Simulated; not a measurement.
# TmHF3, a composed functional: a self-consistent calculation at fixed positions

Program: an electronic-structure code (development build), plane waves with its own PAW datasets. The cell is a slab in vacuum. It was generated, and needn't be a real material.

## Input

Lengths are in Å, energies in eV and positions fractional. Keys for the starting density, mixing and convergence are left out.

```yaml
crystal:
  lattice:
    - [3.626101, 0.0, 0.0]
    - [0.002272, -3.670341, 0.0]
    - [0.0, 0.0, 18.89506721]
  atoms:
    - { symbol: Tm, position: [0.500703, 0.492198, 0.45119587] }
    - { symbol: H, position: [0.019236, 0.999581, 0.54889735] }
    - { symbol: F, position: [0.004062, 0.001524, 0.44985286] }
    - { symbol: F, position: [0.018318, 0.495107, 0.54976162] }
    - { symbol: F, position: [0.510094, 0.003759, 0.55014714] }
kpoints:
  mp_grid: { grid: [5, 5, 1], shift: [0.0, 0.5, 0.0] }
magnetization:
  spin_polarized: false
scf:
  occupations: { method: fermi_dirac }
  lower_state_search: "off"
hamiltonian:
  pseudopotentials: { kind: paw }
  xc: { exchange: { rpw86: 0.35, rpbe: 0.65 }, correlation: lyp }
efield:
  axis: 3
  dipole_correction: true
basis:
  ecutwfc: 420
```

## Result

- Free energy: -15389.5800 eV per cell, -3077.9160 eV per atom (its zero depends on the PAW datasets)
- Energy extrapolated to zero smearing: -15389.3672 eV per cell
- Valence electrons: 45
- k-points at the start of the run: 13
- Spin: not polarised

Electrons near each atom are the smooth valence density's integral over a sphere (radii in Å: Tm 1.40, H 0.66, F 0.96). The spheres may overlap, only waves up to 11 Å⁻¹ are summed, and the values aren't ionic charges.

| Atom | Electrons |
|---|---|
| Tm 1 | 20.69 |
| H 2 | 0.29 |
| F 3 | 6.69 |
| F 4 | 6.61 |
| F 5 | 6.61 |

Long-wave Fourier components of the smooth valence density, as its integral over the cell times exp(-iG·r), in electrons:

| h k l | d, Å | Re | Im |
|---|---|---|---|
| 0 0 1 | 18.895 | -42.4 | -4.28 |
| 0 0 2 | 9.447 | 35.1 | 7.81 |
| 0 0 3 | 6.298 | -24.6 | -10.2 |
| 0 0 4 | 4.724 | 12.6 | 11.3 |
| 0 0 5 | 3.779 | -0.65 | -11.1 |
| 0 1 0 | 3.670 | -10.9 | -1.24 |
| 1 0 0 | 3.626 | -10.9 | -0.44 |
| 0 1 1 | 3.603 | 10.1 | 4.64 |
| 0 1 -1 | 3.603 | 10.5 | -2.30 |
| 1 0 1 | 3.561 | 10.4 | 3.84 |
| 1 0 -1 | 3.561 | 10.2 | -3.00 |
| 0 1 2 | 3.421 | -8.40 | -7.47 |
| 0 1 -2 | 3.421 | -9.05 | 5.51 |
| 1 0 2 | 3.385 | -8.85 | -6.75 |

This state isn't known to be the ground state.
